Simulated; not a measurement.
# Be4Ba2N4, Hartree-Fock: a self-consistent calculation at fixed positions

Program: an electronic-structure code (development build), plane waves with its own PAW datasets. The cell is a known structure type with other elements put in, then strained and with its atoms displaced. It was generated, and needn't be a real material. It carries a charge of -1 e.

## Input

Lengths are in Å, energies in eV and positions fractional. Keys for the starting density, mixing and convergence are left out.

```yaml
crystal:
  lattice:
    - [-2.907809, 2.933079, 3.913931]
    - [2.904241, -2.895831, 3.883547]
    - [2.90282, 2.890843, -3.886203]
  atoms:
    - { symbol: Be, position: [0.846029, 0.369435, 0.236823] }
    - { symbol: Be, position: [0.36967, 0.107604, 0.466699] }
    - { symbol: Be, position: [0.124386, 0.62876, 0.744398] }
    - { symbol: Be, position: [0.649269, 0.894192, 0.522368] }
    - { symbol: Ba, position: [0.27155, 0.286904, 0.029313] }
    - { symbol: Ba, position: [0.755188, 0.749937, 0.003898] }
    - { symbol: "N", position: [0.311548, 0.823747, 0.147776] }
    - { symbol: "N", position: [0.845734, 0.653097, 0.505136] }
    - { symbol: "N", position: [0.671488, 0.164732, 0.82433] }
    - { symbol: "N", position: [0.166063, 0.321934, 0.507263] }
kpoints:
  mp_grid: { grid: [2, 2, 3], shift: [0, 0, 0] }
magnetization:
  spin_polarized: false
scf:
  occupations: { method: gaussian, width: 0.048 }
hamiltonian:
  pseudopotentials: { kind: paw }
  xc: hf
total_charge: -1
basis:
  ecutwfc: 420
```

## Result

The hybrid ran on the mesh above. Its free energy and density were then corrected to a 4×4×5 mesh, by adding the change that a PBE run showed between the two meshes.

- Free energy: -13629.7892 eV per cell, -1362.9789 eV per atom (its zero depends on the PAW datasets)
- Valence electrons: 49
- k-points at the start of the run: 8
- Spin: not polarised

Electrons near each atom are the smooth valence density's integral over a sphere (radii in Å: Be 1.31, Ba 1.40, N 1.02). The spheres may overlap, only waves up to 11 Å⁻¹ are summed, and the values aren't ionic charges.

| Atom | Electrons |
|---|---|
| Be 1 | 3.38 |
| Be 2 | 3.47 |
| Be 3 | 3.77 |
| Be 4 | 3.13 |
| Ba 5 | 7.49 |
| Ba 6 | 7.48 |
| N 7 | 5.14 |
| N 8 | 5.19 |
| N 9 | 5.14 |
| N 10 | 5.06 |

Long-wave Fourier components of the smooth valence density, as the integral over the cell of the density times exp(-iG·r), in electrons:

| h k l | d, Å | Re | Im |
|---|---|---|---|
| 1 0 0 | 4.687 | 0.41 | -0.13 |
| 1 0 -1 | 4.659 | 0.38 | -0.40 |
| 0 1 0 | 4.655 | -1.42 | -0.14 |
| 0 1 -1 | 4.645 | -0.29 | 0.84 |
| 1 -1 0 | 4.116 | 4.07 | -0.42 |
| 0 0 1 | 4.109 | 4.70 | -0.43 |
| 1 1 -1 | 3.899 | 10.6 | 1.56 |
| 1 -1 1 | 2.912 | -1.19 | -0.36 |
| 1 -1 -1 | 2.904 | -0.04 | 1.37 |
| 2 0 -1 | 2.841 | -11.0 | -0.02 |
| 1 1 0 | 2.837 | -9.54 | 1.35 |
| 0 2 -1 | 2.820 | -10.4 | 1.57 |
| 1 1 -2 | 2.820 | -10.6 | -1.02 |
| 2 -1 0 | 2.477 | 7.43 | -0.80 |

This state isn't known to be the ground state.
